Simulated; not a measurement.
# Si6Ag4Li6B, PBE: a self-consistent calculation at fixed positions

Program: an electronic-structure code (development build), plane waves with its own PAW datasets. The cell is a crystal's, with a point defect. It was generated, and needn't be a real material.

## Input

Lengths are in Å, energies in eV and positions fractional. Keys for the starting density, mixing and convergence are left out.

```yaml
crystal:
  lattice:
    - [6.153655, -0.034852, -0.020137]
    - [-0.034852, 6.196886, -0.038352]
    - [-0.020499, -0.039042, 6.261854]
  atoms:
    - { symbol: Si, position: [0.251387, 0.253093, 0.247795] }
    - { symbol: Si, position: [0.259386, 0.235956, 0.741055] }
    - { symbol: Si, position: [0.745329, 0.74877, 0.746434] }
    - { symbol: Si, position: [0.754719, 0.757967, 0.240521] }
    - { symbol: Ag, position: [0.992272, 0.999983, 0.996139] }
    - { symbol: Ag, position: [0.492803, 0.992103, 0.496171] }
    - { symbol: Ag, position: [0.508796, 0.5051, 0.989917] }
    - { symbol: Ag, position: [0.996902, 0.49088, 0.496493] }
    - { symbol: Li, position: [0.003948, 0.996155, 0.496082] }
    - { symbol: Li, position: [0.499004, 0.992524, 0.984598] }
    - { symbol: Li, position: [0.499005, 0.509667, 0.49352] }
    - { symbol: Li, position: [0.992461, 0.505171, 0.986293] }
    - { symbol: Si, position: [0.261382, 0.748597, 0.249973] }
    - { symbol: Si, position: [0.742983, 0.246535, 0.748864] }
    - { symbol: Li, position: [0.745827, 0.255022, 0.242348] }
    - { symbol: Li, position: [0.243721, 0.752525, 0.763807] }
    - { symbol: B, position: [0.477305, 0.14545, 0.779044] }
kpoints:
  mp_grid: { grid: [3, 3, 3], shift: [0.0, 0.0, 0.5] }
magnetization:
  spin_polarized: false
scf:
  occupations: { method: fermi_dirac }
  lower_state_search: "off"
hamiltonian:
  pseudopotentials: { kind: paw }
  xc: pbe
basis:
  ecutwfc: 420
```

## Result

- Free energy: -35554.3060 eV per cell, -2091.4298 eV per atom (its zero depends on the PAW datasets)
- Energy extrapolated to zero smearing: -35554.2343 eV per cell
- Valence electrons: 121
- k-points at the start of the run: 14
- Spin: not polarised

Electrons near each atom are the smooth valence density's integral over a sphere (radii in Å: Si 1.40, Ag 1.40, Li 1.40, B 1.15). The spheres may overlap, only waves up to 11 Å⁻¹ are summed, and the values aren't ionic charges.

| Atom | Electrons |
|---|---|
| Si 1 | 3.15 |
| Si 2 | 4.19 |
| Si 3 | 3.22 |
| Si 4 | 3.20 |
| Ag 5 | 18.24 |
| Ag 6 | 18.46 |
| Ag 7 | 18.26 |
| Ag 8 | 18.19 |
| Li 9 | 2.93 |
| Li 10 | 3.67 |
| Li 11 | 2.91 |
| Li 12 | 2.90 |
| Si 13 | 3.18 |
| Si 14 | 3.73 |
| Li 15 | 2.81 |
| Li 16 | 2.83 |
| B 17 | 4.04 |

Long-wave Fourier components of the smooth valence density, as its integral over the cell times exp(-iG·r), in electrons:

| h k l | d, Å | Re | Im |
|---|---|---|---|
| 0 0 1 | 6.261 | 0.78 | 3.58 |
| 0 1 0 | 6.196 | 1.94 | -1.23 |
| 1 0 0 | 6.153 | -3.01 | 1.01 |
| 0 1 -1 | 4.432 | -1.35 | -0.55 |
| 1 0 -1 | 4.403 | -0.77 | 4.97 |
| 1 -1 0 | 4.391 | -1.20 | -1.30 |
| 0 1 1 | 4.377 | 1.95 | 1.61 |
| 1 0 1 | 4.374 | -0.09 | -0.61 |
| 1 1 0 | 4.342 | -1.50 | -1.84 |
| 1 -1 1 | 3.602 | 50.0 | -0.28 |
| 1 1 -1 | 3.591 | 49.4 | 2.18 |
| 1 -1 -1 | 3.588 | 45.6 | -1.10 |
| 1 1 1 | 3.546 | 46.4 | 2.05 |
| 0 0 2 | 3.131 | 46.8 | 4.88 |

This state isn't known to be the ground state.
